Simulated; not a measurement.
# S2Re2F2, PBE with spin-orbit coupling: a self-consistent calculation at fixed positions

Program: an electronic-structure code (development build), plane waves with its own PAW datasets. The cell is a known structure type with other elements put in, then strained and with its atoms displaced. It was generated, and needn't be a real material.

## Input

Lengths are in Å, energies in eV and positions fractional. Keys for the starting density, mixing and convergence are left out.

```yaml
crystal:
  lattice:
    - [3.489887, -0.013636, 0.00026]
    - [-0.013636, 3.486247, 0.024266]
    - [0.000455, 0.042453, 6.057884]
  atoms:
    - { symbol: S, position: [0.228467, 0.218321, 0.668141] }
    - { symbol: S, position: [0.657806, 0.758676, 0.360579] }
    - { symbol: Re, position: [0.249385, 0.247066, 0.227545], spin: 2, spin_axis: [-0.59608, 0.47964, 0.64392] }
    - { symbol: Re, position: [0.728627, 0.654603, 0.754994], spin: 2, spin_axis: [-0.59608, 0.47964, 0.64392] }
    - { symbol: F, position: [0.760211, 0.232046, 0.970983] }
    - { symbol: F, position: [0.24189, 0.730478, 0.022587] }
kpoints:
  mp_grid: { grid: [5, 5, 3], shift: [0.0, 0.5, 0.5] }
magnetization:
  noncollinear: true
  spin_orbit: true
scf:
  occupations: { method: fermi_dirac, width: 0.0195 }
hamiltonian:
  pseudopotentials: { kind: paw_fr }
  xc: pbe
basis:
  ecutwfc: 420
```

## Result

- Free energy: -25204.0926 eV per cell, -4200.6821 eV per atom (its zero depends on the PAW datasets)
- Energy extrapolated to zero smearing: -25204.0900 eV per cell
- Valence electrons: 56
- k-points at the start of the run: 75
- Spin: spinor wavefunctions
- Total spin moment of the cell: about (-0.1, 0.2, -0.1) μB

Electrons near each atom are the smooth valence density's integral over a sphere (radii in Å: S 1.32, Re 1.40, F 0.96). The spheres may overlap, only waves up to 11 Å⁻¹ are summed, and the values aren't ionic charges. The spin moments are the program's own, under a smooth weight round each atom that overlaps its neighbours', so an atom can show some of a neighbour's spin and they needn't add up to the total.

| Atom | Electrons | Spin moment (x, y, z), μB |
|---|---|---|
| S 1 | 5.63 | 0.00, 0.01, 0.02 |
| S 2 | 5.64 | -0.01, 0.00, -0.02 |
| Re 3 | 13.61 | -0.14, -0.03, -0.44 |
| Re 4 | 13.83 | 0.07, 0.16, 0.37 |
| F 5 | 6.81 | -0.01, 0.02, 0.01 |
| F 6 | 6.78 | -0.02, 0.01, -0.04 |

Long-wave Fourier components of the smooth valence density, as its integral over the cell times exp(-iG·r), in electrons:

| h k l | d, Å | Re | Im |
|---|---|---|---|
| 0 0 1 | 6.057 | 9.41 | 0.89 |
| 1 0 0 | 3.490 | -1.94 | -0.59 |
| 0 1 0 | 3.486 | -4.45 | -1.60 |
| 0 1 1 | 3.040 | -9.55 | -5.71 |
| 0 0 2 | 3.029 | -7.95 | -1.06 |
| 1 0 1 | 3.024 | -12.8 | -0.71 |
| 1 0 -1 | 3.024 | 15.5 | -1.43 |
| 0 1 -1 | 3.003 | 8.55 | 3.04 |
| 1 -1 0 | 2.476 | 5.87 | -0.97 |
| 1 1 0 | 2.457 | -4.75 | -4.77 |
| 0 1 2 | 2.302 | 1.50 | 1.40 |
| 1 -1 -1 | 2.300 | -12.4 | 0.96 |
| 1 0 2 | 2.288 | -5.63 | -0.69 |
| 1 0 -2 | 2.287 | 8.33 | 1.12 |

This state isn't known to be the ground state.
